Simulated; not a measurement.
# MnSbPd2, r2SCAN: a self-consistent calculation at fixed positions

Program: an electronic-structure code (development build), plane waves with its own PAW datasets. The cell matches entry 1538225 of the Crystallography Open Database, at 1.026 times its volume per atom.

## Input

Lengths are in Å, energies in eV and positions fractional. Keys for the starting density, mixing and convergence are left out.

```yaml
crystal:
  lattice:
    - [0.0, 3.239199, 3.239199]
    - [3.239199, 0.0, 3.239199]
    - [3.239199, 3.239199, 0.0]
  atoms:
    - { symbol: Mn, position: [0.0, 0.0, 0.0] }
    - { symbol: Sb, position: [0.5, 0.5, 0.5] }
    - { symbol: Pd, position: [0.25, 0.25, 0.25] }
    - { symbol: Pd, position: [0.75, 0.75, 0.75] }
kpoints:
  mp_grid: { grid: [5, 5, 5], shift: [0.0, 0.0, 0.0] }
magnetization:
  spin_polarized: false
scf:
  occupations: { method: cold, width: 0.1441 }
  lower_state_search: "off"
hamiltonian:
  pseudopotentials: { kind: paw }
  xc: r2scan
basis:
  ecutwfc: 500
```

## Result

- Free energy: -24372.9784 eV per cell, -6093.2446 eV per atom (its zero depends on the PAW datasets)
- Energy extrapolated to zero smearing: -24372.9810 eV per cell
- Valence electrons: 66
- k-points at the start of the run: 10
- Spin: not polarised

Electrons near each atom are the smooth valence density's integral over a sphere (radii in Å: Mn 1.40, Sb 1.40, Pd 1.40). The spheres may overlap, only waves up to 11 Å⁻¹ are summed, and the values aren't ionic charges.

| Atom | Electrons |
|---|---|
| Mn 1 | 14.16 |
| Sb 2 | 13.11 |
| Pd 3 | 17.36 |
| Pd 4 | 17.36 |

Long-wave Fourier components of the smooth valence density, as its integral over the cell times exp(-iG·r), in electrons:

| h k l | d, Å | Re | Im |
|---|---|---|---|
| 0 0 1 | 3.740 | 1.31 | 0.00 |
| 0 1 0 | 3.740 | 1.31 | 0.00 |
| 1 0 0 | 3.740 | 1.31 | 0.00 |
| 1 1 1 | 3.740 | 1.31 | 0.00 |
| 0 1 1 | 3.239 | -4.48 | 0.00 |
| 1 0 1 | 3.239 | -4.48 | 0.00 |
| 1 1 0 | 3.239 | -4.48 | 0.00 |
| 0 1 -1 | 2.291 | 33.1 | 0.00 |
| 1 0 -1 | 2.291 | 33.1 | 0.00 |
| 1 1 2 | 2.291 | 33.1 | 0.00 |
| 1 2 1 | 2.291 | 33.1 | 0.00 |
| 1 -1 0 | 2.291 | 33.1 | 0.00 |
| 2 1 1 | 2.291 | 33.1 | 0.00 |
| 0 1 2 | 1.953 | 1.68 | 0.00 |

This state isn't known to be the ground state.
